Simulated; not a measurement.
# Rh4Pr2, PBE: a self-consistent calculation at fixed positions

Program: an electronic-structure code (development build), plane waves with its own PAW datasets. The cell matches entry 1538206 of the Crystallography Open Database, at 0.968 times its volume per atom.

## Input

Lengths are in Å, energies in eV and positions fractional. Keys for the starting density, mixing and convergence are left out.

```yaml
crystal:
  lattice:
    - [0.0, 3.74944368, 3.74944368]
    - [3.74944368, 0.0, 3.74944368]
    - [3.74944368, 3.74944368, 0.0]
  atoms:
    - { symbol: Rh, position: [0.625, 0.625, 0.625] }
    - { symbol: Rh, position: [0.125, 0.625, 0.625] }
    - { symbol: Rh, position: [0.625, 0.625, 0.125] }
    - { symbol: Rh, position: [0.625, 0.125, 0.625] }
    - { symbol: Pr, position: [0.0, 0.0, 0.0] }
    - { symbol: Pr, position: [0.25, 0.25, 0.25] }
kpoints:
  mp_grid: { grid: [4, 4, 4], shift: [0.0, 0.0, 0.0] }
magnetization:
  spin_polarized: true
scf:
  occupations: { method: gaussian, width: 0.0592 }
hamiltonian:
  pseudopotentials: { kind: paw }
  xc: pbe
basis:
  ecutwfc: 420
```

## Result

- Free energy: -39484.6326 eV per cell, -6580.7721 eV per atom (its zero depends on the PAW datasets)
- Energy extrapolated to zero smearing: -39484.6247 eV per cell
- Valence electrons: 94
- k-points at the start of the run: 8
- Spin: collinear
- Total spin moment of the cell: about 3.5 μB

Electrons near each atom are the smooth valence density's integral over a sphere (radii in Å: Rh 1.40, Pr 1.40). The spheres may overlap, only waves up to 11 Å⁻¹ are summed, and the values aren't ionic charges. The spin moments are the program's own, from other spheres that don't overlap.

| Atom | Electrons | Spin moment, μB |
|---|---|---|
| Rh 1 | 16.44 | -0.15 |
| Rh 2 | 16.44 | -0.15 |
| Rh 3 | 16.44 | -0.15 |
| Rh 4 | 16.44 | -0.15 |
| Pr 5 | 10.61 | 1.93 |
| Pr 6 | 10.61 | 1.93 |

Long-wave Fourier components of the smooth valence density, as its integral over the cell times exp(-iG·r), in electrons:

| h k l | d, Å | Re | Im |
|---|---|---|---|
| 0 1 0 | 4.330 | -10.7 | 10.7 |
| 1 0 0 | 4.330 | -10.7 | 10.7 |
| 0 0 1 | 4.330 | -10.7 | 10.7 |
| 1 1 1 | 4.330 | -10.7 | -10.7 |
| 1 -1 0 | 2.651 | 9.09 | 0.00 |
| 0 1 -1 | 2.651 | 9.09 | 0.00 |
| 1 0 -1 | 2.651 | 9.09 | 0.00 |
| 1 2 1 | 2.651 | 9.09 | 0.00 |
| 2 1 1 | 2.651 | 9.09 | 0.00 |
| 1 1 2 | 2.651 | 9.09 | 0.00 |
| 1 2 0 | 2.261 | 14.6 | 14.6 |
| 1 -1 1 | 2.261 | 14.6 | -14.6 |
| 1 -1 -1 | 2.261 | 14.6 | 14.6 |
| 2 1 0 | 2.261 | 14.6 | 14.6 |

This state isn't known to be the ground state. An open f shell has many self-consistent states, and a run often ends in a higher one.
